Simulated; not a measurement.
# V4Bi8, r2SCAN: a self-consistent calculation at fixed positions

Program: an electronic-structure code (development build), plane waves with its own PAW datasets. The cell is disordered. It was generated, and needn't be a real material.

## Input

Lengths are in Å, energies in eV and positions fractional. Keys for the starting density, mixing and convergence are left out.

```yaml
crystal:
  lattice:
    - [5.663743, 0.941362, 0.447775]
    - [-0.308851, 5.753995, 0.193096]
    - [1.266821, 0.396076, 7.77556]
  atoms:
    - { symbol: V, position: [0.522405, 0.548203, 0.495897] }
    - { symbol: V, position: [0.477685, 0.770525, 0.796607] }
    - { symbol: V, position: [0.864037, 0.776803, 0.234232] }
    - { symbol: V, position: [0.07688, 0.087067, 0.882537] }
    - { symbol: Bi, position: [0.28483, 0.409364, 0.018531] }
    - { symbol: Bi, position: [0.337254, 0.730915, 0.232956] }
    - { symbol: Bi, position: [0.600197, 0.027174, 0.025351] }
    - { symbol: Bi, position: [0.761917, 0.333645, 0.194344] }
    - { symbol: Bi, position: [0.913092, 0.646701, 0.896637] }
    - { symbol: Bi, position: [0.642623, 0.059049, 0.50174] }
    - { symbol: Bi, position: [0.010831, 0.636504, 0.54037] }
    - { symbol: Bi, position: [0.716953, 0.327228, 0.749701] }
kpoints:
  mp_grid: { grid: [3, 3, 3], shift: [0.0, 0.5, 0.5] }
magnetization:
  spin_polarized: false
scf:
  occupations: { method: gaussian, width: 0.0212 }
  lower_state_search: "off"
hamiltonian:
  pseudopotentials: { kind: paw }
  xc: r2scan
basis:
  ecutwfc: 500
```

## Result

- Free energy: -110935.0248 eV per cell, -9244.5854 eV per atom (its zero depends on the PAW datasets)
- Energy extrapolated to zero smearing: -110935.0227 eV per cell
- Valence electrons: 172
- k-points at the start of the run: 14
- Spin: not polarised

Electrons near each atom are the smooth valence density's integral over a sphere (radii in Å: V 1.40, Bi 1.40). The spheres may overlap, only waves up to 11 Å⁻¹ are summed, and the values aren't ionic charges.

| Atom | Electrons |
|---|---|
| V 1 | 12.28 |
| V 2 | 12.30 |
| V 3 | 12.36 |
| V 4 | 12.13 |
| Bi 5 | 13.34 |
| Bi 6 | 13.31 |
| Bi 7 | 13.55 |
| Bi 8 | 13.25 |
| Bi 9 | 13.40 |
| Bi 10 | 13.17 |
| Bi 11 | 13.18 |
| Bi 12 | 13.41 |

Long-wave Fourier components of the smooth valence density, as its integral over the cell times exp(-iG·r), in electrons:

| h k l | d, Å | Re | Im |
|---|---|---|---|
| 0 0 1 | 7.643 | 18.3 | 2.73 |
| 0 1 0 | 5.722 | -13.3 | 16.6 |
| 1 0 0 | 5.560 | -10.4 | 27.1 |
| 1 0 1 | 5.107 | 6.41 | -7.39 |
| 0 1 1 | 4.692 | 15.7 | -9.36 |
| 0 1 -1 | 4.477 | 0.81 | -10.8 |
| 1 1 0 | 4.199 | 6.22 | 11.1 |
| 1 1 1 | 4.066 | 2.92 | -8.04 |
| 1 0 -1 | 4.062 | 7.53 | -11.0 |
| 0 0 2 | 3.821 | 6.11 | 4.38 |
| 1 -1 0 | 3.805 | -17.3 | 1.47 |
| 1 -1 1 | 3.597 | 8.71 | 7.13 |
| 1 0 2 | 3.568 | 0.19 | -0.93 |
| 1 1 -1 | 3.386 | -22.8 | -1.40 |

This state isn't known to be the ground state.
